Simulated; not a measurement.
# Ir2Pt2, a composed functional: a self-consistent calculation at fixed positions

Program: an electronic-structure code (development build), plane waves with its own PAW datasets. The cell is a known structure type with other elements put in, then strained and with its atoms displaced. It was generated, and needn't be a real material.

## Input

Lengths are in Å, energies in eV and positions fractional. Keys for the starting density, mixing and convergence are left out.

```yaml
crystal:
  lattice:
    - [2.002341, 3.413504, 0.001018]
    - [-2.039756, 3.435105, -0.006879]
    - [0.012731, -0.005455, 6.331296]
  atoms:
    - { symbol: Ir, position: [0.357921, 0.230551, 0.317798] }
    - { symbol: Ir, position: [0.616672, 0.713975, 0.851583] }
    - { symbol: Pt, position: [0.314238, 0.359169, 0.974286] }
    - { symbol: Pt, position: [0.744162, 0.593821, 0.475639] }
kpoints:
  mp_grid: { grid: [5, 5, 3], shift: [0.5, 0.0, 0.0] }
magnetization:
  spin_polarized: false
scf:
  occupations: { method: gaussian, width: 0.0767 }
  lower_state_search: "off"
hamiltonian:
  pseudopotentials: { kind: paw }
  xc: { exchange: { rpw86: 0.42, pbe: 0.58 }, correlation: lyp }
basis:
  ecutwfc: 420
```

## Result

- Free energy: -48986.2855 eV per cell, -12246.5714 eV per atom (its zero depends on the PAW datasets)
- Energy extrapolated to zero smearing: -48986.2750 eV per cell
- Valence electrons: 70
- k-points at the start of the run: 38
- Spin: not polarised

Electrons near each atom are the smooth valence density's integral over a sphere (radii in Å: Ir 1.40, Pt 1.40). The spheres may overlap, only waves up to 11 Å⁻¹ are summed, and the values aren't ionic charges.

| Atom | Electrons |
|---|---|
| Ir 1 | 16.23 |
| Ir 2 | 16.14 |
| Pt 3 | 17.47 |
| Pt 4 | 17.16 |

Long-wave Fourier components of the smooth valence density, as its integral over the cell times exp(-iG·r), in electrons:

| h k l | d, Å | Re | Im |
|---|---|---|---|
| 0 0 1 | 6.331 | 2.66 | -1.48 |
| 0 1 0 | 3.497 | -19.0 | -2.81 |
| 1 0 0 | 3.465 | -20.5 | -0.23 |
| 1 1 0 | 3.424 | -26.6 | -3.47 |
| 0 0 2 | 3.166 | 11.6 | 24.7 |
| 0 1 -1 | 3.067 | 15.1 | -1.82 |
| 0 1 1 | 3.056 | -14.3 | -7.11 |
| 1 0 1 | 3.042 | -14.9 | -14.3 |
| 1 0 -1 | 3.036 | 3.55 | -12.5 |
| 1 1 -1 | 3.014 | -7.52 | 7.35 |
| 1 1 1 | 3.010 | 10.1 | 15.0 |
| 0 1 -2 | 2.352 | -10.8 | 5.73 |
| 0 1 2 | 2.342 | -12.2 | -3.47 |
| 1 0 2 | 2.340 | 0.89 | -6.71 |

This state isn't known to be the ground state.
